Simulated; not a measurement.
# Pd3Tl3Y3, PBE: a self-consistent calculation at fixed positions

Program: an electronic-structure code (development build), plane waves with its own PAW datasets. The cell matches entry 1523613 of the Crystallography Open Database, at 1.026 times its volume per atom.

## Input

Lengths are in Å, energies in eV and positions fractional. Keys for the starting density, mixing and convergence are left out.

```yaml
crystal:
  lattice:
    - [3.907835, 6.768564, 0.0]
    - [-3.907835, 6.768564, 0.0]
    - [0.0, 0.0, 3.783761]
  atoms:
    - { symbol: Pd, position: [0.0, 0.0, 0.5] }
    - { symbol: Tl, position: [0.245, 0.755, 0.0] }
    - { symbol: Tl, position: [0.755, 1.0, 0.0] }
    - { symbol: Tl, position: [0.0, 0.245, 0.0] }
    - { symbol: Pd, position: [0.3333, 0.3334, 0.0] }
    - { symbol: Pd, position: [0.6667, 0.6666, 0.0] }
    - { symbol: "Y", position: [0.585, 0.415, 0.5] }
    - { symbol: "Y", position: [0.415, 0.0, 0.5] }
    - { symbol: "Y", position: [1.0, 0.585, 0.5] }
kpoints:
  mp_grid: { grid: [3, 3, 5], shift: [0.0, 0.0, 0.0] }
magnetization:
  spin_polarized: false
scf:
  occupations: { method: fermi_dirac }
  lower_state_search: "off"
hamiltonian:
  pseudopotentials: { kind: paw }
  xc: pbe
basis:
  ecutwfc: 420
```

## Result

- Free energy: -66802.6226 eV per cell, -7422.5136 eV per atom (its zero depends on the PAW datasets)
- Energy extrapolated to zero smearing: -66802.5054 eV per cell
- Valence electrons: 126
- k-points at the start of the run: 12
- Spin: not polarised

Electrons near each atom are the smooth valence density's integral over a sphere (radii in Å: Pd 1.40, Tl 1.40, Y 1.40). The spheres may overlap, only waves up to 11 Å⁻¹ are summed, and the values aren't ionic charges.

| Atom | Electrons |
|---|---|
| Pd 1 | 17.52 |
| Tl 2 | 11.46 |
| Tl 3 | 11.46 |
| Tl 4 | 11.46 |
| Pd 5 | 17.30 |
| Pd 6 | 17.30 |
| Y 7 | 8.82 |
| Y 8 | 8.82 |
| Y 9 | 8.82 |

Long-wave Fourier components of the smooth valence density, as its integral over the cell times exp(-iG·r), in electrons:

| h k l | d, Å | Re | Im |
|---|---|---|---|
| 0 1 0 | 6.769 | 5.36 | 0.00 |
| 1 0 0 | 6.769 | 5.38 | 0.00 |
| 1 1 0 | 6.769 | 5.38 | 0.00 |
| 1 2 0 | 3.908 | 24.9 | 4.21 |
| 1 -1 0 | 3.908 | 24.9 | 4.21 |
| 2 1 0 | 3.908 | 24.9 | -4.21 |
| 0 0 1 | 3.784 | 19.6 | 0.00 |
| 0 2 0 | 3.384 | 3.85 | 0.00 |
| 2 0 0 | 3.384 | 3.82 | 0.00 |
| 2 2 0 | 3.384 | 3.82 | 0.00 |
| 0 1 1 | 3.303 | -12.9 | 0.00 |
| 0 1 -1 | 3.303 | -12.9 | 0.00 |
| 1 0 1 | 3.303 | -12.8 | 0.00 |
| 1 0 -1 | 3.303 | -12.8 | 0.00 |

This state isn't known to be the ground state.
